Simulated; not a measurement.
# CeTe, PBE: a self-consistent calculation at fixed positions

Program: an electronic-structure code (development build), plane waves with its own PAW datasets. The cell is a known structure type with other elements put in, then strained and with its atoms displaced. It was generated, and needn't be a real material.

## Input

Lengths are in Å, energies in eV and positions fractional. Keys for the starting density, mixing and convergence are left out.

```yaml
crystal:
  lattice:
    - [-0.025119, 3.138507, 3.2731]
    - [3.171122, 0.02483, 3.223151]
    - [3.21458, 3.132015, -0.018627]
  atoms:
    - { symbol: Ce, position: [0.948593, 0.013377, 0.000499] }
    - { symbol: Te, position: [0.552512, 0.448021, 0.48706] }
kpoints:
  mp_grid: { grid: [5, 5, 5], shift: [0.5, 0.0, 0.5] }
magnetization:
  spin_polarized: false
scf:
  occupations: { method: fermi_dirac }
  lower_state_search: "off"
hamiltonian:
  pseudopotentials: { kind: paw }
  xc: pbe
basis:
  ecutwfc: 420
```

## Result

- Free energy: -13557.8649 eV per cell, -6778.9325 eV per atom (its zero depends on the PAW datasets)
- Energy extrapolated to zero smearing: -13557.7297 eV per cell
- Valence electrons: 28
- k-points at the start of the run: 63
- Spin: not polarised

Electrons near each atom are the smooth valence density's integral over a sphere (radii in Å: Ce 1.40, Te 1.40). The spheres may overlap, only waves up to 11 Å⁻¹ are summed, and the values aren't ionic charges.

| Atom | Electrons |
|---|---|
| Ce 1 | 9.38 |
| Te 2 | 14.30 |

Long-wave Fourier components of the smooth valence density, as its integral over the cell times exp(-iG·r), in electrons:

| h k l | d, Å | Re | Im |
|---|---|---|---|
| 1 0 0 | 3.718 | -4.62 | 5.62 |
| 0 0 1 | 3.708 | -4.88 | -0.93 |
| 1 1 1 | 3.682 | -5.05 | 0.59 |
| 0 1 0 | 3.643 | -4.34 | -4.06 |
| 1 1 0 | 3.257 | 15.1 | 1.21 |
| 0 1 1 | 3.205 | 14.2 | 3.48 |
| 1 0 1 | 3.123 | 14.0 | -0.85 |
| 1 0 -1 | 2.309 | 9.07 | -2.04 |
| 2 1 1 | 2.265 | 8.88 | -0.44 |
| 1 2 1 | 2.260 | 8.87 | 3.13 |
| 1 1 2 | 2.243 | 9.12 | 1.64 |
| 0 1 -1 | 2.243 | 9.09 | 1.49 |
| 1 -1 0 | 2.230 | 7.59 | -3.27 |
| 2 1 0 | 1.969 | -4.23 | 2.76 |

This state isn't known to be the ground state.
